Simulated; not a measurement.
# SmAl2Si2, r2SCAN: a self-consistent calculation at fixed positions

Program: an electronic-structure code (development build), plane waves with its own PAW datasets. The cell is a slab in vacuum. It was generated, and needn't be a real material.

## Input

Lengths are in Å, energies in eV and positions fractional. Keys for the starting density, mixing and convergence are left out.

```yaml
crystal:
  lattice:
    - [4.197472, 0.0, 0.0]
    - [-2.25204, 3.44932, 0.0]
    - [0.0, 0.0, 21.83827109]
  atoms:
    - { symbol: Sm, position: [0.042388, 0.989973, 0.49063211], spin: 5.0 }
    - { symbol: Al, position: [0.326852, 0.632008, 0.38922495] }
    - { symbol: Al, position: [0.727538, 0.370421, 0.61077505] }
    - { symbol: Si, position: [0.333783, 0.681371, 0.58076411] }
    - { symbol: Si, position: [0.673616, 0.309188, 0.41985062] }
kpoints:
  mp_grid: { grid: [5, 5, 1], shift: [0.0, 0.0, 0.0] }
magnetization:
  spin_polarized: true
scf:
  occupations: { method: fermi_dirac, width: 0.0494 }
hamiltonian:
  pseudopotentials: { kind: paw }
  xc: r2scan
efield:
  axis: 3
  dipole_correction: true
  amplitude: -0.279
basis:
  ecutwfc: 500
```

## Result

- Free energy: -10616.5047 eV per cell, -2123.3009 eV per atom (its zero depends on the PAW datasets)
- Energy extrapolated to zero smearing: -10616.4944 eV per cell
- Valence electrons: 30
- k-points at the start of the run: 13
- Spin: collinear
- Total spin moment of the cell: about 6.1 μB

Electrons near each atom are the smooth valence density's integral over a sphere (radii in Å: Sm 1.40, Al 1.40, Si 1.40). The spheres may overlap, only waves up to 11 Å⁻¹ are summed, and the values aren't ionic charges. The spin moments are the program's own, from other spheres that don't overlap.

| Atom | Electrons | Spin moment, μB |
|---|---|---|
| Sm 1 | 13.82 | 5.42 |
| Al 2 | 2.11 | 0.07 |
| Al 3 | 2.11 | 0.03 |
| Si 4 | 3.48 | -0.04 |
| Si 5 | 3.59 | -0.05 |

Long-wave Fourier components of the smooth valence density, as the integral over the cell of the density times exp(-iG·r), in electrons:

| h k l | d, Å | Re | Im |
|---|---|---|---|
| 0 0 1 | 21.838 | -27.0 | -0.87 |
| 0 0 2 | 10.919 | 19.8 | 1.72 |
| 0 0 3 | 7.279 | -12.0 | -2.47 |
| 0 0 4 | 5.460 | 6.68 | 3.06 |
| 0 0 5 | 4.368 | -4.72 | -3.45 |
| 1 -1 0 | 3.656 | 6.56 | -3.07 |
| 0 0 6 | 3.640 | 5.05 | 3.65 |
| 1 -1 1 | 3.606 | -7.63 | 2.43 |
| 1 -1 -1 | 3.606 | -6.33 | 3.76 |
| 1 0 0 | 3.515 | 7.55 | -2.54 |
| 1 0 1 | 3.470 | -7.40 | 2.09 |
| 1 0 -1 | 3.470 | -8.15 | 2.95 |
| 1 -1 2 | 3.467 | 9.22 | -1.90 |
| 1 -1 -2 | 3.467 | 6.72 | -4.34 |

This state isn't known to be the ground state. An open f shell has many self-consistent states, and a run often ends in a higher one.
